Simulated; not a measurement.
# Pb2I2F2Ni, a composed functional: a self-consistent calculation at fixed positions

Program: an electronic-structure code (development build), plane waves with its own PAW datasets. The cell is a crystal's, with a point defect. It was generated, and needn't be a real material.

## Input

Lengths are in Å, energies in eV and positions fractional. Keys for the starting density, mixing and convergence are left out.

```yaml
crystal:
  lattice:
    - [4.144566, 0.021978, -0.023971]
    - [0.021978, 4.1999, 0.069914]
    - [-0.049781, 0.145193, 8.809373]
  atoms:
    - { symbol: Pb, position: [0.299659, 0.248378, 0.178675] }
    - { symbol: Pb, position: [0.730279, 0.742933, 0.832273] }
    - { symbol: I, position: [0.234963, 0.248979, 0.678386] }
    - { symbol: I, position: [0.785783, 0.733546, 0.330799] }
    - { symbol: F, position: [0.76856, 0.265467, 0.004812] }
    - { symbol: F, position: [0.221063, 0.816735, 0.021226] }
    - { symbol: Ni, position: [0.304651, 0.469081, 0.39216] }
kpoints:
  mp_grid: { grid: [4, 4, 2], shift: [0.5, 0.5, 0.0] }
magnetization:
  spin_polarized: false
scf:
  occupations: { method: methfessel_paxton, width: 0.1843 }
  lower_state_search: "off"
hamiltonian:
  pseudopotentials: { kind: paw }
  xc:
    exchange: { pbe: { weight: 1.0, kappa: 1.23, mu: 0.1172 } }
    correlation: lyp
total_charge: 1
basis:
  ecutwfc: 420
```

## Result

- Free energy: -45665.6716 eV per cell, -6523.6674 eV per atom (its zero depends on the PAW datasets)
- Energy extrapolated to zero smearing: -45665.6709 eV per cell
- Valence electrons: 93
- k-points at the start of the run: 16
- Spin: not polarised

Electrons near each atom are the smooth valence density's integral over a sphere (radii in Å: Pb 1.40, I 1.40, F 0.96, Ni 1.38). The spheres may overlap, only waves up to 11 Å⁻¹ are summed, and the values aren't ionic charges.

| Atom | Electrons |
|---|---|
| Pb 1 | 12.05 |
| Pb 2 | 11.72 |
| I 3 | 15.05 |
| I 4 | 15.18 |
| F 5 | 6.62 |
| F 6 | 6.62 |
| Ni 7 | 18.09 |

Long-wave Fourier components of the smooth valence density, as its integral over the cell times exp(-iG·r), in electrons:

| h k l | d, Å | Re | Im |
|---|---|---|---|
| 0 0 1 | 8.805 | -2.66 | -11.9 |
| 0 0 2 | 4.403 | -10.6 | 14.8 |
| 0 1 0 | 4.198 | -14.8 | -3.61 |
| 1 0 0 | 4.144 | -3.47 | -14.3 |
| 0 1 1 | 3.839 | 17.7 | 11.4 |
| 1 0 -1 | 3.767 | 6.28 | 8.08 |
| 0 1 -1 | 3.741 | 9.69 | -7.91 |
| 1 0 1 | 3.733 | -1.89 | 14.4 |
| 0 1 2 | 3.090 | -26.1 | -14.4 |
| 1 0 -2 | 3.035 | 17.6 | 1.99 |
| 1 0 2 | 3.000 | -15.8 | -3.36 |
| 0 1 -2 | 2.989 | 24.4 | 15.6 |
| 1 1 0 | 2.965 | -21.5 | 12.2 |
| 0 0 3 | 2.935 | 21.7 | -14.8 |

This state isn't known to be the ground state.
